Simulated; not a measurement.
# Hg2AgHf, a composed functional: a self-consistent calculation at fixed positions

Program: an electronic-structure code (development build), plane waves with its own PAW datasets. The cell is a known structure type with other elements put in, then strained and with its atoms displaced. It was generated, and needn't be a real material.

## Input

Lengths are in Å, energies in eV and positions fractional. Keys for the starting density, mixing and convergence are left out.

```yaml
crystal:
  lattice:
    - [0.005352, 3.691222, 3.679577]
    - [3.638956, 0.019363, 3.665566]
    - [3.583654, 3.621909, 0.074665]
  atoms:
    - { symbol: Hg, position: [0.01004, 0.032421, 0.04612] }
    - { symbol: Hg, position: [0.762931, 0.703123, 0.764233] }
    - { symbol: Ag, position: [0.444731, 0.530529, 0.569699] }
    - { symbol: Hf, position: [0.232746, 0.220295, 0.299405] }
kpoints:
  mp_grid: { grid: [4, 4, 5], shift: [0.5, 0.0, 0.0] }
magnetization:
  spin_polarized: false
scf:
  occupations: { method: fermi_dirac }
  lower_state_search: "off"
hamiltonian:
  pseudopotentials: { kind: paw }
  xc: { exchange: r2scan, correlation: pbe }
basis:
  ecutwfc: 500
```

## Result

- Free energy: -50984.8400 eV per cell, -12746.2100 eV per atom (its zero depends on the PAW datasets)
- Energy extrapolated to zero smearing: -50984.8010 eV per cell
- Valence electrons: 85
- k-points at the start of the run: 40
- Spin: not polarised

Electrons near each atom are the smooth valence density's integral over a sphere (radii in Å: Hg 1.40, Ag 1.40, Hf 1.40). The spheres may overlap, only waves up to 11 Å⁻¹ are summed, and the values aren't ionic charges.

| Atom | Electrons |
|---|---|
| Hg 1 | 18.65 |
| Hg 2 | 18.53 |
| Ag 3 | 18.03 |
| Hf 4 | 23.61 |

Long-wave Fourier components of the smooth valence density, as its integral over the cell times exp(-iG·r), in electrons:

| h k l | d, Å | Re | Im |
|---|---|---|---|
| 1 1 1 | 4.229 | 0.72 | 1.20 |
| 1 0 0 | 4.221 | 4.65 | -11.1 |
| 0 1 0 | 4.200 | -0.41 | -5.55 |
| 0 0 1 | 4.115 | -3.81 | -2.06 |
| 1 0 1 | 3.646 | -5.33 | 0.03 |
| 1 1 0 | 3.634 | -4.49 | -10.3 |
| 0 1 1 | 3.608 | -8.95 | -15.7 |
| 2 1 1 | 2.606 | 46.6 | -3.70 |
| 1 -1 0 | 2.583 | 45.9 | 2.06 |
| 1 2 1 | 2.582 | 42.9 | -5.52 |
| 1 1 2 | 2.547 | 40.4 | -19.8 |
| 0 1 -1 | 2.543 | 44.6 | 14.9 |
| 1 0 -1 | 2.539 | 42.7 | 16.5 |
| 2 0 1 | 2.216 | -1.97 | -1.25 |

This state isn't known to be the ground state.
